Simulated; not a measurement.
# SeTh, PBE0: a self-consistent calculation at fixed positions

Program: an electronic-structure code (development build), plane waves with its own PAW datasets. The cell is a known structure type with other elements put in, at an estimated volume. It was generated, and needn't be a real material.

## Input

Lengths are in Å, energies in eV and positions fractional. Keys for the starting density, mixing and convergence are left out.

```yaml
crystal:
  lattice:
    - [0.0, 2.96214, 2.96214]
    - [2.96214, 0.0, 2.96214]
    - [2.96214, 2.96214, 0.0]
  atoms:
    - { symbol: Se, position: [0.0, 0.0, 0.0] }
    - { symbol: Th, position: [0.5, 0.5, 0.5] }
kpoints:
  mp_grid: { grid: [3, 3, 3], shift: [0, 0, 0] }
magnetization:
  spin_polarized: false
scf:
  occupations: { method: fermi_dirac }
hamiltonian:
  pseudopotentials: { kind: paw }
  xc: pbe0
basis:
  ecutwfc: 420
```

## Result

The hybrid ran on the mesh above. Its free energy and density were then corrected to a 5×5×5 mesh, by adding the change that a PBE run showed between the two meshes.

- Free energy: -18706.1377 eV per cell, -9353.0688 eV per atom (its zero depends on the PAW datasets)
- Valence electrons: 28
- k-points at the start of the run: 4
- Spin: not polarised

Electrons near each atom are the smooth valence density's integral over a sphere (radii in Å: Se 1.40, Th 1.40). The spheres may overlap, only waves up to 11 Å⁻¹ are summed, and the values aren't ionic charges.

| Atom | Electrons |
|---|---|
| Se 1 | 15.36 |
| Th 2 | 8.49 |

Long-wave Fourier components of the smooth valence density, as its integral over the cell times exp(-iG·r), in electrons:

| h k l | d, Å | Re | Im |
|---|---|---|---|
| 1 1 1 | 3.420 | 6.99 | 0.00 |
| 0 1 0 | 3.420 | 6.99 | 0.00 |
| 1 0 0 | 3.420 | 6.99 | 0.00 |
| 0 0 1 | 3.420 | 6.99 | 0.00 |
| 0 1 1 | 2.962 | 14.4 | 0.00 |
| 1 0 1 | 2.962 | 14.4 | 0.00 |
| 1 1 0 | 2.962 | 14.4 | 0.00 |
| 1 2 1 | 2.095 | 9.44 | 0.00 |
| 2 1 1 | 2.095 | 9.44 | 0.00 |
| 0 1 -1 | 2.095 | 9.44 | 0.00 |
| 1 0 -1 | 2.095 | 9.44 | 0.00 |
| 1 1 2 | 2.095 | 9.44 | 0.00 |
| 1 -1 0 | 2.095 | 9.44 | 0.00 |
| 1 2 2 | 1.786 | 6.39 | 0.00 |

This state isn't known to be the ground state.
